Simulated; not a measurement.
# Al2H8Na2, PBEsol: a self-consistent calculation at fixed positions

Program: an electronic-structure code (development build), plane waves with its own PAW datasets. The cell is a slab in vacuum. It was generated, and needn't be a real material.

## Input

Lengths are in Å, energies in eV and positions fractional. Keys for the starting density, mixing and convergence are left out.

```yaml
crystal:
  lattice:
    - [6.414199, 0.0, 0.0]
    - [-2.422778, 5.925017, 0.0]
    - [0.0, 0.0, 20.21707636]
  atoms:
    - { symbol: Al, position: [0.853183, 0.415745, 0.57611701] }
    - { symbol: Al, position: [0.84353, 0.895751, 0.49613484] }
    - { symbol: H, position: [0.97618, 0.380282, 0.5151368] }
    - { symbol: H, position: [0.746191, 0.635169, 0.47665423] }
    - { symbol: H, position: [0.382948, 0.77228, 0.47650091] }
    - { symbol: H, position: [0.111852, 0.009585, 0.51293721] }
    - { symbol: H, position: [0.71353, 0.937237, 0.55304497] }
    - { symbol: H, position: [0.449138, 0.161711, 0.42043666] }
    - { symbol: H, position: [0.822516, 0.023343, 0.43213759] }
    - { symbol: H, position: [0.577716, 0.298282, 0.56137212] }
    - { symbol: Na, position: [0.347558, 0.908805, 0.57956334] }
    - { symbol: Na, position: [0.349676, 0.393642, 0.49352391] }
kpoints:
  mp_grid: { grid: [3, 3, 1], shift: [0.0, 0.0, 0.0] }
magnetization:
  spin_polarized: false
scf:
  occupations: { method: fermi_dirac }
  lower_state_search: "off"
hamiltonian:
  pseudopotentials: { kind: paw }
  xc: pbesol
efield:
  axis: 3
  dipole_correction: true
basis:
  ecutwfc: 420
```

## Result

- Free energy: -4119.6249 eV per cell, -343.3021 eV per atom (its zero depends on the PAW datasets)
- Energy extrapolated to zero smearing: -4119.5256 eV per cell
- Valence electrons: 32
- k-points at the start of the run: 5
- Spin: not polarised

Electrons near each atom are the smooth valence density's integral over a sphere (radii in Å: Al 1.40, H 0.66, Na 1.40). The spheres may overlap, only waves up to 11 Å⁻¹ are summed, and the values aren't ionic charges.

| Atom | Electrons |
|---|---|
| Al 1 | 2.05 |
| Al 2 | 2.69 |
| H 3 | 0.69 |
| H 4 | 0.67 |
| H 5 | 0.51 |
| H 6 | 0.68 |
| H 7 | 0.72 |
| H 8 | 0.45 |
| H 9 | 0.67 |
| H 10 | 0.66 |
| Na 11 | 8.19 |
| Na 12 | 8.21 |

Long-wave Fourier components of the smooth valence density, as the integral over the cell of the density times exp(-iG·r), in electrons:

| h k l | d, Å | Re | Im |
|---|---|---|---|
| 0 0 1 | 20.217 | -29.8 | 4.71 |
| 0 0 2 | 10.108 | 23.8 | -7.84 |
| 0 0 3 | 6.739 | -16.1 | 8.56 |
| 1 0 0 | 5.937 | -7.56 | -7.99 |
| 0 1 0 | 5.925 | 2.18 | -0.84 |
| 1 0 1 | 5.697 | 9.03 | 6.23 |
| 1 0 -1 | 5.697 | 5.04 | 8.90 |
| 0 1 1 | 5.686 | -3.12 | 3.35 |
| 0 1 -1 | 5.686 | 0.29 | -1.09 |
| 1 -1 0 | 5.320 | 0.37 | -0.90 |
| 1 -1 1 | 5.145 | 0.41 | -4.06 |
| 1 -1 -1 | 5.145 | -3.23 | 4.88 |
| 1 0 2 | 5.119 | -9.06 | -3.97 |
| 1 0 -2 | 5.119 | -2.07 | -8.75 |

This state isn't known to be the ground state.
